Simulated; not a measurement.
# Li3SbTl4Sn4, PBE: a self-consistent calculation at fixed positions

Program: an electronic-structure code (development build), plane waves with its own PAW datasets. The cell is a stack of two films. It was generated, and needn't be a real material.

## Input

Lengths are in Å, energies in eV and positions fractional. Keys for the starting density, mixing and convergence are left out.

```yaml
crystal:
  lattice:
    - [4.539685, -0.039963, -0.062089]
    - [0.043231, -4.950745, -0.007975]
    - [-0.194864, 0.023136, 14.031893]
  atoms:
    - { symbol: Li, position: [0.364898, 0.212067, 0.174489] }
    - { symbol: Li, position: [0.906459, 0.17059, 0.062729] }
    - { symbol: Li, position: [0.399833, 0.743284, 0.057429] }
    - { symbol: Sb, position: [0.876571, 0.717934, 0.150415] }
    - { symbol: Tl, position: [0.173711, 0.400249, 0.517363] }
    - { symbol: Tl, position: [0.156064, 0.377418, 0.906384] }
    - { symbol: Sn, position: [0.589787, 0.394243, 0.348663] }
    - { symbol: Sn, position: [0.719014, 0.353481, 0.71729] }
    - { symbol: Sn, position: [0.728075, 0.886316, 0.533447] }
    - { symbol: Sn, position: [0.679981, 0.875323, 0.893758] }
    - { symbol: Tl, position: [0.154631, 0.847647, 0.366239] }
    - { symbol: Tl, position: [0.188495, 0.924271, 0.716506] }
kpoints:
  mp_grid: { grid: [4, 4, 2], shift: [0.0, 0.0, 0.0] }
magnetization:
  spin_polarized: false
scf:
  occupations: { method: fermi_dirac }
  lower_state_search: "off"
hamiltonian:
  pseudopotentials: { kind: paw }
  xc: pbe
basis:
  ecutwfc: 420
```

## Result

- Free energy: -76971.8159 eV per cell, -6414.3180 eV per atom (its zero depends on the PAW datasets)
- Energy extrapolated to zero smearing: -76971.7187 eV per cell
- Valence electrons: 132
- k-points at the start of the run: 20
- Spin: not polarised

Electrons near each atom are the smooth valence density's integral over a sphere (radii in Å: Li 1.40, Sb 1.40, Tl 1.40, Sn 1.40). The spheres may overlap, only waves up to 11 Å⁻¹ are summed, and the values aren't ionic charges.

| Atom | Electrons |
|---|---|
| Li 1 | 2.48 |
| Li 2 | 2.77 |
| Li 3 | 2.85 |
| Sb 4 | 13.12 |
| Tl 5 | 11.29 |
| Tl 6 | 11.26 |
| Sn 7 | 12.12 |
| Sn 8 | 12.09 |
| Sn 9 | 12.10 |
| Sn 10 | 12.12 |
| Tl 11 | 11.29 |
| Tl 12 | 11.27 |

Long-wave Fourier components of the smooth valence density, as its integral over the cell times exp(-iG·r), in electrons:

| h k l | d, Å | Re | Im |
|---|---|---|---|
| 0 0 1 | 14.028 | -11.1 | 8.21 |
| 0 0 2 | 7.014 | 0.76 | 10.0 |
| 0 1 0 | 4.950 | -0.66 | 9.32 |
| 0 0 3 | 4.676 | -5.60 | -3.90 |
| 0 1 -1 | 4.672 | -9.61 | -2.95 |
| 0 1 1 | 4.664 | 10.8 | 12.2 |
| 1 0 0 | 4.538 | 8.55 | 9.56 |
| 1 0 -1 | 4.353 | 3.93 | 4.94 |
| 1 0 1 | 4.283 | 2.82 | 4.17 |
| 0 1 -2 | 4.050 | -5.73 | 5.77 |
| 0 1 2 | 4.039 | 6.62 | 0.41 |
| 1 0 -2 | 3.859 | -6.03 | 6.44 |
| 1 0 2 | 3.763 | 11.5 | -12.8 |
| 0 0 4 | 3.507 | -12.4 | 8.81 |

This state isn't known to be the ground state.
